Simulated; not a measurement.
# Au2Te2Nb2, a composed functional: a self-consistent calculation at fixed positions

Program: an electronic-structure code (development build), plane waves with its own PAW datasets. The cell is a known structure type with other elements put in, at an estimated volume. It was generated, and needn't be a real material.

## Input

Lengths are in Å, energies in eV and positions fractional. Keys for the starting density, mixing and convergence are left out.

```yaml
crystal:
  lattice:
    - [4.011483, 0.0, 0.0]
    - [0.0, 4.011483, 0.0]
    - [0.0, 0.0, 7.776907]
  atoms:
    - { symbol: Au, position: [0.0, 0.0, 0.0] }
    - { symbol: Au, position: [0.5, 0.5, 0.0] }
    - { symbol: Te, position: [0.5, 0.0, 0.624] }
    - { symbol: Te, position: [0.0, 0.5, 0.376] }
    - { symbol: Nb, position: [0.5, 0.0, 0.165] }
    - { symbol: Nb, position: [0.0, 0.5, 0.835] }
kpoints:
  mp_grid: { grid: [5, 5, 3], shift: [0.5, 0.5, 0.5] }
magnetization:
  spin_polarized: false
scf:
  occupations: { method: fermi_dirac }
  lower_state_search: "off"
hamiltonian:
  pseudopotentials: { kind: paw }
  xc: { exchange: r2scan, correlation: pbe }
basis:
  ecutwfc: 500
```

## Result

- Free energy: -49431.9183 eV per cell, -8238.6531 eV per atom (its zero depends on the PAW datasets)
- Energy extrapolated to zero smearing: -49431.8453 eV per cell
- Valence electrons: 96
- k-points at the start of the run: 12
- Spin: not polarised

Electrons near each atom are the smooth valence density's integral over a sphere (radii in Å: Au 1.40, Te 1.40, Nb 1.40). The spheres may overlap, only waves up to 11 Å⁻¹ are summed, and the values aren't ionic charges.

| Atom | Electrons |
|---|---|
| Au 1 | 18.74 |
| Au 2 | 18.74 |
| Te 3 | 14.03 |
| Te 4 | 14.03 |
| Nb 5 | 11.89 |
| Nb 6 | 11.89 |

Long-wave Fourier components of the smooth valence density, as its integral over the cell times exp(-iG·r), in electrons:

| h k l | d, Å | Re | Im |
|---|---|---|---|
| 0 0 1 | 7.777 | 26.1 | 0.00 |
| 0 0 2 | 3.889 | 20.2 | 0.00 |
| 0 1 1 | 3.565 | 0.00 | 1.38 |
| 0 1 -1 | 3.565 | 0.00 | -1.38 |
| 1 0 1 | 3.565 | 0.00 | -1.38 |
| 1 0 -1 | 3.565 | 0.00 | 1.38 |
| 1 1 0 | 2.837 | -8.26 | 0.00 |
| 1 -1 0 | 2.837 | -8.26 | 0.00 |
| 0 1 2 | 2.792 | 0.00 | -28.5 |
| 0 1 -2 | 2.792 | 0.00 | 28.5 |
| 1 0 2 | 2.792 | 0.00 | 28.5 |
| 1 0 -2 | 2.792 | 0.00 | -28.5 |
| 1 1 1 | 2.665 | 26.7 | 0.00 |
| 1 1 -1 | 2.665 | 26.7 | 0.00 |

This state isn't known to be the ground state.
